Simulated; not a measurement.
# Pd2Ge3, r2SCAN with spin-orbit coupling: a self-consistent calculation at fixed positions

Program: an electronic-structure code (development build), plane waves with its own PAW datasets. The cell is a known structure type with other elements put in, at an estimated volume. It was generated, and needn't be a real material.

## Input

Lengths are in Å, energies in eV and positions fractional. Keys for the starting density, mixing and convergence are left out.

```yaml
crystal:
  lattice:
    - [4.180315, 0.0, 0.0]
    - [-2.090158, 3.620262, 0.0]
    - [0.0, 0.0, 5.121381]
  atoms:
    - { symbol: Pd, position: [0.3333, 0.6667, 0.16] }
    - { symbol: Pd, position: [0.6667, 0.3333, 0.84] }
    - { symbol: Ge, position: [0.0, 0.0, 0.0] }
    - { symbol: Ge, position: [0.3333, 0.6667, 0.633] }
    - { symbol: Ge, position: [0.6667, 0.3333, 0.367] }
kpoints:
  mp_grid: { grid: [5, 5, 4], shift: [0.0, 0.0, 0.0] }
magnetization:
  noncollinear: true
  spin_orbit: true
scf:
  occupations: { method: fermi_dirac }
hamiltonian:
  pseudopotentials: { kind: paw_fr }
  xc: r2scan
basis:
  ecutwfc: 500
```

## Result

- Free energy: -26857.3450 eV per cell, -5371.4690 eV per atom (its zero depends on the PAW datasets)
- Energy extrapolated to zero smearing: -26857.3014 eV per cell
- Valence electrons: 78
- k-points at the start of the run: 33
- Spin: spinor wavefunctions, with every site's spin moment under 0.01 μB

Electrons near each atom are the smooth valence density's integral over a sphere (radii in Å: Pd 1.40, Ge 1.40). The spheres may overlap, only waves up to 11 Å⁻¹ are summed, and the values aren't ionic charges.

| Atom | Electrons |
|---|---|
| Pd 1 | 17.83 |
| Pd 2 | 17.83 |
| Ge 3 | 13.18 |
| Ge 4 | 13.08 |
| Ge 5 | 13.08 |

Long-wave Fourier components of the smooth valence density, as its integral over the cell times exp(-iG·r), in electrons:

| h k l | d, Å | Re | Im |
|---|---|---|---|
| 0 0 1 | 5.121 | 12.3 | 0.00 |
| 1 0 0 | 3.620 | -13.2 | 0.00 |
| 0 1 0 | 3.620 | -13.2 | 0.00 |
| 1 -1 0 | 3.620 | -13.2 | 0.00 |
| 0 1 1 | 2.956 | 14.4 | 0.00 |
| 0 1 -1 | 2.956 | 5.23 | 0.00 |
| 1 0 1 | 2.956 | 5.23 | 0.00 |
| 1 0 -1 | 2.956 | 14.4 | 0.00 |
| 1 -1 1 | 2.956 | 14.4 | 0.00 |
| 1 -1 -1 | 2.956 | 5.23 | 0.00 |
| 0 0 2 | 2.561 | -1.69 | 0.00 |
| 0 1 2 | 2.091 | 37.0 | 0.00 |
| 0 1 -2 | 2.091 | -13.6 | 0.00 |
| 1 0 2 | 2.091 | -13.6 | 0.00 |

This state isn't known to be the ground state.
